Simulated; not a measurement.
# Ni2Sb2, r2SCAN +U: a self-consistent calculation at fixed positions

Program: an electronic-structure code (development build), plane waves with its own PAW datasets. The cell is a known structure type with other elements put in, at an estimated volume. It was generated, and needn't be a real material.

## Input

Lengths are in Å, energies in eV and positions fractional. Keys for the starting density, mixing and convergence are left out.

```yaml
crystal:
  lattice:
    - [5.50750956, 2.75375478, 2.75375478]
    - [2.75375478, 5.50750956, 2.75375478]
    - [2.75375478, 2.75375478, 5.50750956]
  atoms:
    - { symbol: Ni, position: [0.0, 0.0, 0.0], spin: 3.0 }
    - { symbol: Ni, position: [0.5, 0.5, 0.5], spin: 3.0 }
    - { symbol: Sb, position: [0.25, 0.25, 0.25] }
    - { symbol: Sb, position: [0.75, 0.75, 0.75] }
kpoints:
  mp_grid: { grid: [5, 5, 5], shift: [0.0, 0.0, 0.0] }
magnetization:
  spin_polarized: true
scf:
  occupations: { method: fermi_dirac, width: 0.0524 }
hamiltonian:
  pseudopotentials: { kind: paw }
  xc: r2scan
  hubbard:
    projectors: all-electron-ortho-atomic
    sites: [{ species: Ni, l: d, u_eff: 2.67 }]
basis:
  ecutwfc: 500
```

## Result

- Free energy: -24685.9893 eV per cell, -6171.4973 eV per atom (its zero depends on the PAW datasets)
- Energy extrapolated to zero smearing: -24685.9829 eV per cell
- Valence electrons: 66
- k-points at the start of the run: 63 (the crystal's symmetry wasn't imposed)
- Spin: collinear
- Total spin moment of the cell: about 1.3 μB

Electrons near each atom are the smooth valence density's integral over a sphere (radii in Å: Ni 1.38, Sb 1.40). The spheres may overlap, only waves up to 11 Å⁻¹ are summed, and the values aren't ionic charges. The spin moments are the program's own, from other spheres that don't overlap.

| Atom | Electrons | Spin moment, μB |
|---|---|---|
| Ni 1 | 17.38 | 0.86 |
| Ni 2 | 17.38 | 0.86 |
| Sb 3 | 13.05 | -0.10 |
| Sb 4 | 13.05 | -0.10 |

Long-wave Fourier components of the smooth valence density, as its integral over the cell times exp(-iG·r), in electrons:

| h k l | d, Å | Re | Im |
|---|---|---|---|
| 0 1 1 | 3.180 | 9.41 | 0.00 |
| 1 0 1 | 3.180 | 9.40 | 0.00 |
| 1 1 0 | 3.180 | 9.40 | 0.00 |
| 2 2 2 | 3.180 | 9.43 | 0.00 |
| 1 1 2 | 2.754 | 42.4 | 0.00 |
| 1 2 1 | 2.754 | 42.4 | 0.00 |
| 2 1 1 | 2.754 | 42.4 | 0.00 |
| 2 3 3 | 1.947 | 32.0 | 0.00 |
| 0 1 -1 | 1.947 | 32.0 | 0.00 |
| 1 0 -1 | 1.947 | 31.9 | 0.00 |
| 1 -1 0 | 1.947 | 31.9 | 0.00 |
| 3 2 3 | 1.947 | 31.9 | 0.00 |
| 3 3 2 | 1.947 | 31.9 | 0.00 |
| 1 2 3 | 1.661 | 8.60 | 0.00 |

This state isn't known to be the ground state.
